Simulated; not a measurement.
# La, PBE: a self-consistent calculation at fixed positions

Program: an electronic-structure code (development build), plane waves with its own PAW datasets. The cell is a known structure type with other elements put in, then strained and with its atoms displaced. It was generated, and needn't be a real material.

## Input

Lengths are in Å, energies in eV and positions fractional. Keys for the starting density, mixing and convergence are left out.

```yaml
crystal:
  lattice:
    - [-1.950479, 1.979203, 1.941091]
    - [1.958296, -1.983355, 1.95306]
    - [1.919094, 1.95197, -1.945243]
  atoms:
    - { symbol: La, position: [0.020303, 0.033418, 0.992765] }
kpoints:
  mp_grid: { grid: [6, 6, 7], shift: [0.0, 0.5, 0.0] }
magnetization:
  spin_polarized: false
scf:
  occupations: { method: fermi_dirac }
  lower_state_search: "off"
hamiltonian:
  pseudopotentials: { kind: paw }
  xc: pbe
basis:
  ecutwfc: 420
```

## Result

- Free energy: -6249.8074 eV per cell, -6249.8074 eV per atom (its zero depends on the PAW datasets)
- Energy extrapolated to zero smearing: -6249.7657 eV per cell
- Valence electrons: 11
- k-points at the start of the run: 126
- Spin: not polarised

Electrons near each atom are the smooth valence density's integral over a sphere (radii in Å: La 1.40). The spheres may overlap, only waves up to 11 Å⁻¹ are summed, and the values aren't ionic charges.

| Atom | Electrons |
|---|---|
| La 1 | 8.45 |

Long-wave Fourier components of the smooth valence density, as its integral over the cell times exp(-iG·r), in electrons:

| h k l | d, Å | Re | Im |
|---|---|---|---|
| 1 -1 0 | 2.783 | 3.44 | 0.28 |
| 0 1 -1 | 2.769 | 3.29 | -0.86 |
| 1 0 0 | 2.764 | 3.37 | -0.43 |
| 0 1 0 | 2.753 | 3.29 | -0.70 |
| 1 0 -1 | 2.742 | 3.30 | -0.58 |
| 0 0 1 | 2.738 | 3.32 | 0.15 |
| 1 -1 1 | 1.965 | 1.30 | 0.17 |
| 1 1 -1 | 1.947 | 1.17 | -0.47 |
| 1 -1 -1 | 1.938 | 1.24 | 0.05 |
| 1 -2 1 | 1.609 | 0.32 | 0.11 |
| 2 -1 0 | 1.605 | 0.32 | -0.01 |
| 1 -2 0 | 1.599 | 0.29 | 0.09 |
| 0 2 -1 | 1.599 | 0.27 | -0.14 |
| 2 -1 -1 | 1.593 | 0.29 | -0.03 |

This state isn't known to be the ground state.
